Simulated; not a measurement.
# MgI2, PBE: a self-consistent calculation at fixed positions

Program: an electronic-structure code (development build), plane waves with its own PAW datasets. The cell is a known structure type with other elements put in, at an estimated volume. It was generated, and needn't be a real material.

## Input

Lengths are in Å, energies in eV and positions fractional. Keys for the starting density, mixing and convergence are left out.

```yaml
crystal:
  lattice:
    - [4.132456, 0.0, 0.0]
    - [-2.066228, 3.578815, 0.0]
    - [0.0, 0.0, 6.789809]
  atoms:
    - { symbol: Mg, position: [0.0, 0.0, 0.0] }
    - { symbol: I, position: [0.33333, 0.66667, 0.25] }
    - { symbol: I, position: [0.66667, 0.33333, 0.75] }
kpoints:
  mp_grid: { grid: [5, 5, 3], shift: [0.0, 0.0, 0.0] }
magnetization:
  spin_polarized: false
scf:
  occupations: { method: fermi_dirac }
  lower_state_search: "off"
hamiltonian:
  pseudopotentials: { kind: paw }
  xc: pbe
basis:
  ecutwfc: 420
```

## Result

- Free energy: -16952.7520 eV per cell, -5650.9173 eV per atom (its zero depends on the PAW datasets)
- Energy extrapolated to zero smearing: -16952.7520 eV per cell
- Valence electrons: 44
- k-points at the start of the run: 12
- Spin: not polarised

Electrons near each atom are the smooth valence density's integral over a sphere (radii in Å: Mg 1.40, I 1.40). The spheres may overlap, only waves up to 11 Å⁻¹ are summed, and the values aren't ionic charges.

| Atom | Electrons |
|---|---|
| Mg 1 | 8.79 |
| I 2 | 15.14 |
| I 3 | 15.14 |

Long-wave Fourier components of the smooth valence density, as its integral over the cell times exp(-iG·r), in electrons:

| h k l | d, Å | Re | Im |
|---|---|---|---|
| 0 0 1 | 6.790 | 9.01 | 0.00 |
| 0 1 0 | 3.579 | -4.07 | 0.00 |
| 1 0 0 | 3.579 | -4.07 | 0.00 |
| 1 -1 0 | 3.579 | -4.07 | 0.00 |
| 0 0 2 | 3.395 | -15.0 | 0.00 |
| 0 1 1 | 3.166 | 25.5 | 0.00 |
| 0 1 -1 | 3.166 | -11.2 | 0.00 |
| 1 0 1 | 3.166 | -11.2 | 0.00 |
| 1 0 -1 | 3.166 | 25.5 | 0.00 |
| 1 -1 1 | 3.166 | 25.5 | 0.00 |
| 1 -1 -1 | 3.166 | -11.2 | 0.00 |
| 0 1 2 | 2.463 | 14.8 | 0.00 |
| 0 1 -2 | 2.463 | 14.7 | 0.00 |
| 1 0 2 | 2.463 | 14.7 | 0.00 |

This state isn't known to be the ground state.
